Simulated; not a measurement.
# CO2, BLYP: a self-consistent calculation at fixed positions

Program: an electronic-structure code (development build), plane waves with its own PAW datasets. The system is an isolated atom, molecule or cluster in a periodic box.

## Input

Lengths are in Å, energies in eV and positions fractional. Keys for the starting density, mixing and convergence are left out.

```yaml
crystal:
  lattice:
    - [11.774767, 0.0, 0.0]
    - [0.0, 13.718353, 0.0]
    - [0.0, 0.0, 12.34846]
  atoms:
    - { symbol: C, position: [0.497767141, 0.496499646, 0.498657647] }
    - { symbol: O, position: [0.519744572, 0.587786109, 0.542056588] }
    - { symbol: O, position: [0.480255428, 0.412213891, 0.457943412] }
kpoints:
  mp_grid: { grid: [1, 1, 1], shift: [0.0, 0.0, 0.0] }
magnetization:
  spin_polarized: false
scf:
  occupations: { method: fermi_dirac }
  lower_state_search: "off"
hamiltonian:
  pseudopotentials: { kind: paw }
  xc: blyp
basis:
  ecutwfc: 420
```

## Result

- Free energy: -1387.8237 eV per cell, -462.6079 eV per atom (its zero depends on the PAW datasets)
- Energy extrapolated to zero smearing: -1387.8237 eV per cell
- Valence electrons: 16
- k-points at the start of the run: 1
- Spin: not polarised

Electrons near each atom are the smooth valence density's integral over a sphere (radii in Å: C 1.06, O 0.95). The spheres may overlap, only waves up to 11 Å⁻¹ are summed, and the values aren't ionic charges.

| Atom | Electrons |
|---|---|
| C 1 | 4.52 |
| O 2 | 5.56 |
| O 3 | 5.72 |

Long-wave Fourier components of the smooth valence density, as its integral over the cell times exp(-iG·r), in electrons:

| h k l | d, Å | Re | Im |
|---|---|---|---|
| 0 1 0 | 13.718 | -13.8 | -0.05 |
| 0 0 1 | 12.348 | -15.2 | -0.02 |
| 1 0 0 | 11.775 | -15.5 | -0.04 |
| 0 1 1 | 9.178 | 11.5 | 0.06 |
| 0 1 -1 | 9.178 | 14.8 | 0.03 |
| 1 1 0 | 8.935 | 12.6 | 0.09 |
| 1 -1 0 | 8.935 | 14.2 | -0.01 |
| 1 0 1 | 8.522 | 14.3 | 0.06 |
| 1 0 -1 | 8.522 | 15.0 | 0.02 |
| 1 1 1 | 7.239 | -10.1 | -0.10 |
| 1 1 -1 | 7.239 | -13.9 | -0.08 |
| 1 -1 1 | 7.239 | -14.7 | -0.01 |
| 1 -1 -1 | 7.239 | -12.2 | 0.03 |
| 0 2 0 | 6.859 | 8.37 | 0.09 |

This state isn't known to be the ground state.
